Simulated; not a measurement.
# Bi2P2O8, r2SCAN: a self-consistent calculation at fixed positions

Program: an electronic-structure code (development build), plane waves with its own PAW datasets. The cell is a slab in vacuum. It was generated, and needn't be a real material.

## Input

Lengths are in Å, energies in eV and positions fractional. Keys for the starting density, mixing and convergence are left out.

```yaml
crystal:
  lattice:
    - [4.876206, 0.0, 0.0]
    - [-0.00305, 7.028437, 0.0]
    - [0.0, 0.0, 16.21644]
  atoms:
    - { symbol: Bi, position: [0.111946, 0.256762, 0.053034] }
    - { symbol: Bi, position: [0.772712, 0.736812, 0.238594] }
    - { symbol: P, position: [0.347874, 0.758839, 0.082628] }
    - { symbol: P, position: [0.549561, 0.250457, 0.195937] }
    - { symbol: O, position: [0.65922, 0.738895, 0.065056] }
    - { symbol: O, position: [0.256247, 0.246234, 0.221255] }
    - { symbol: O, position: [0.553446, 0.25184, 0.104662] }
    - { symbol: O, position: [0.347332, 0.738861, 0.179032] }
    - { symbol: O, position: [0.184431, 0.571937, 0.048468] }
    - { symbol: O, position: [0.713545, 0.077141, 0.237529] }
    - { symbol: O, position: [0.709844, 0.425023, 0.234885] }
    - { symbol: O, position: [0.204703, 0.924644, 0.050128] }
kpoints:
  mp_grid: { grid: [4, 3, 1], shift: [0.5, 0.5, 0.0] }
magnetization:
  spin_polarized: false
scf:
  occupations: { method: cold, width: 0.0129 }
  lower_state_search: "off"
hamiltonian:
  pseudopotentials: { kind: paw }
  xc: r2scan
basis:
  ecutwfc: 500
```

## Result

- Free energy: -30887.2604 eV per cell, -2573.9384 eV per atom (its zero depends on the PAW datasets)
- Energy extrapolated to zero smearing: -30887.2604 eV per cell
- Valence electrons: 88
- k-points at the start of the run: 6
- Spin: not polarised

Electrons near each atom are the smooth valence density's integral over a sphere (radii in Å: Bi 1.40, P 1.39, O 0.95). The spheres may overlap, only waves up to 11 Å⁻¹ are summed, and the values aren't ionic charges.

| Atom | Electrons |
|---|---|
| Bi 1 | 12.39 |
| Bi 2 | 12.41 |
| P 3 | 9.51 |
| P 4 | 9.78 |
| O 5 | 5.80 |
| O 6 | 5.87 |
| O 7 | 5.96 |
| O 8 | 5.86 |
| O 9 | 5.79 |
| O 10 | 5.79 |
| O 11 | 5.85 |
| O 12 | 5.97 |

Long-wave Fourier components of the smooth valence density, as its integral over the cell times exp(-iG·r), in electrons:

| h k l | d, Å | Re | Im |
|---|---|---|---|
| 0 0 1 | 16.216 | 46.8 | -59.0 |
| 0 0 2 | 8.108 | -9.55 | -41.7 |
| 0 1 0 | 7.028 | -2.19 | -0.18 |
| 0 1 1 | 6.449 | -0.23 | -0.38 |
| 0 1 -1 | 6.449 | -2.08 | -3.32 |
| 0 0 3 | 5.405 | -3.69 | -2.38 |
| 0 1 2 | 5.311 | -1.22 | -1.58 |
| 0 1 -2 | 5.311 | 1.90 | -3.63 |
| 1 0 0 | 4.876 | -4.98 | -0.88 |
| 1 0 1 | 4.670 | 9.62 | -5.61 |
| 1 0 -1 | 4.670 | -8.31 | -21.5 |
| 0 1 3 | 4.285 | -2.49 | -0.12 |
| 0 1 -3 | 4.285 | 2.97 | 0.24 |
| 1 0 2 | 4.179 | 1.84 | -18.0 |

This state isn't known to be the ground state.
